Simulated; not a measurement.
# Sn3Ge6, PBEsol: a self-consistent calculation at fixed positions

Program: an electronic-structure code (development build), plane waves with its own PAW datasets. The cell is a known structure type with other elements put in, at an estimated volume. It was generated, and needn't be a real material.

## Input

Lengths are in Å, energies in eV and positions fractional. Keys for the starting density, mixing and convergence are left out.

```yaml
crystal:
  lattice:
    - [5.24209, 0.0, 0.0]
    - [-2.621045, 4.539787, 0.0]
    - [0.0, 0.0, 7.302027]
  atoms:
    - { symbol: Sn, position: [0.5, 0.5, 0.1667] }
    - { symbol: Sn, position: [0.0, 0.5, 0.83337] }
    - { symbol: Sn, position: [0.5, 0.0, 0.50003] }
    - { symbol: Ge, position: [0.8382, 0.1618, 0.1667] }
    - { symbol: Ge, position: [0.6764, 0.8382, 0.83337] }
    - { symbol: Ge, position: [0.8382, 0.6764, 0.50003] }
    - { symbol: Ge, position: [0.1618, 0.8382, 0.1667] }
    - { symbol: Ge, position: [0.3236, 0.1618, 0.83337] }
    - { symbol: Ge, position: [0.1618, 0.3236, 0.50003] }
kpoints:
  mp_grid: { grid: [4, 4, 3], shift: [0.0, 0.0, 0.0] }
magnetization:
  spin_polarized: false
scf:
  occupations: { method: gaussian, width: 0.1097 }
  lower_state_search: "off"
hamiltonian:
  pseudopotentials: { kind: paw }
  xc: pbesol
basis:
  ecutwfc: 420
```

## Result

- Free energy: -43367.4910 eV per cell, -4818.6101 eV per atom (its zero depends on the PAW datasets)
- Energy extrapolated to zero smearing: -43367.4650 eV per cell
- Valence electrons: 126
- k-points at the start of the run: 8
- Spin: not polarised

Electrons near each atom are the smooth valence density's integral over a sphere (radii in Å: Sn 1.40, Ge 1.40). The spheres may overlap, only waves up to 11 Å⁻¹ are summed, and the values aren't ionic charges.

| Atom | Electrons |
|---|---|
| Sn 1 | 12.22 |
| Sn 2 | 12.23 |
| Sn 3 | 12.23 |
| Ge 4 | 12.77 |
| Ge 5 | 12.77 |
| Ge 6 | 12.77 |
| Ge 7 | 12.77 |
| Ge 8 | 12.77 |
| Ge 9 | 12.77 |

Long-wave Fourier components of the smooth valence density, as its integral over the cell times exp(-iG·r), in electrons:

| h k l | d, Å | Re | Im |
|---|---|---|---|
| 0 1 0 | 4.540 | 3.38 | 0.00 |
| 1 0 0 | 4.540 | 3.38 | 0.00 |
| 1 -1 0 | 4.540 | 3.38 | 0.00 |
| 0 1 1 | 3.855 | 1.66 | 0.00 |
| 0 1 -1 | 3.855 | 1.66 | 0.00 |
| 1 0 1 | 3.855 | -0.83 | -1.44 |
| 1 0 -1 | 3.855 | -0.83 | 1.44 |
| 1 -1 1 | 3.855 | -0.83 | 1.44 |
| 1 -1 -1 | 3.855 | -0.83 | -1.44 |
| 0 1 2 | 2.845 | -2.68 | 0.00 |
| 0 1 -2 | 2.845 | -2.68 | 0.00 |
| 1 0 2 | 2.845 | 1.34 | -2.32 |
| 1 0 -2 | 2.845 | 1.34 | 2.32 |
| 1 -1 2 | 2.845 | 1.34 | 2.32 |

This state isn't known to be the ground state.
